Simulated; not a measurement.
# Au5Ba, revPBE: a self-consistent calculation at fixed positions

Program: an electronic-structure code (development build), plane waves with its own PAW datasets. The cell is strained, with displaced atoms. It was generated, and needn't be a real material.

## Input

Lengths are in Å, energies in eV and positions fractional. Keys for the starting density, mixing and convergence are left out.

```yaml
crystal:
  lattice:
    - [2.849978, 5.09107, -0.065098]
    - [-2.987869, 5.170682, -0.141422]
    - [0.060925, -0.095178, 4.38733]
  atoms:
    - { symbol: Au, position: [0.343537, 0.302918, 0.985809] }
    - { symbol: Au, position: [0.671991, 0.643097, 0.973681] }
    - { symbol: Ba, position: [0.986539, 0.986236, 0.033629] }
    - { symbol: Au, position: [0.513181, 0.467471, 0.521533] }
    - { symbol: Au, position: [0.508308, 0.01945, 0.505301] }
    - { symbol: Au, position: [0.997643, 0.533895, 0.511011] }
kpoints:
  mp_grid: { grid: [4, 4, 4], shift: [0.0, 0.5, 0.5] }
magnetization:
  spin_polarized: false
scf:
  occupations: { method: methfessel_paxton, width: 0.132 }
  lower_state_search: "off"
hamiltonian:
  pseudopotentials: { kind: paw }
  xc: revpbe
basis:
  ecutwfc: 420
```

## Result

- Free energy: -71755.1865 eV per cell, -11959.1977 eV per atom (its zero depends on the PAW datasets)
- Energy extrapolated to zero smearing: -71755.1850 eV per cell
- Valence electrons: 105
- k-points at the start of the run: 32
- Spin: not polarised

Electrons near each atom are the smooth valence density's integral over a sphere (radii in Å: Au 1.40, Ba 1.40). The spheres may overlap, only waves up to 11 Å⁻¹ are summed, and the values aren't ionic charges.

| Atom | Electrons |
|---|---|
| Au 1 | 17.99 |
| Au 2 | 17.92 |
| Ba 3 | 7.37 |
| Au 4 | 17.94 |
| Au 5 | 17.96 |
| Au 6 | 17.90 |

Long-wave Fourier components of the smooth valence density, as its integral over the cell times exp(-iG·r), in electrons:

| h k l | d, Å | Re | Im |
|---|---|---|---|
| 0 1 0 | 5.129 | -24.0 | -3.81 |
| 1 1 0 | 5.126 | -25.1 | 7.03 |
| 1 0 0 | 5.015 | -25.6 | 3.75 |
| 0 0 1 | 4.383 | -9.37 | 6.14 |
| 0 1 -1 | 3.406 | 4.59 | 4.34 |
| 1 1 -1 | 3.401 | 3.11 | -5.16 |
| 1 0 1 | 3.304 | 2.55 | -4.76 |
| 1 0 -1 | 3.297 | 4.56 | 2.66 |
| 1 1 1 | 3.266 | 4.32 | -8.84 |
| 0 1 1 | 3.263 | 3.77 | -4.99 |
| 1 2 0 | 2.983 | 13.9 | 2.56 |
| 1 -1 0 | 2.917 | 13.8 | -11.6 |
| 2 1 0 | 2.916 | 14.2 | 1.58 |
| 0 2 0 | 2.565 | 20.1 | -5.75 |

This state isn't known to be the ground state.
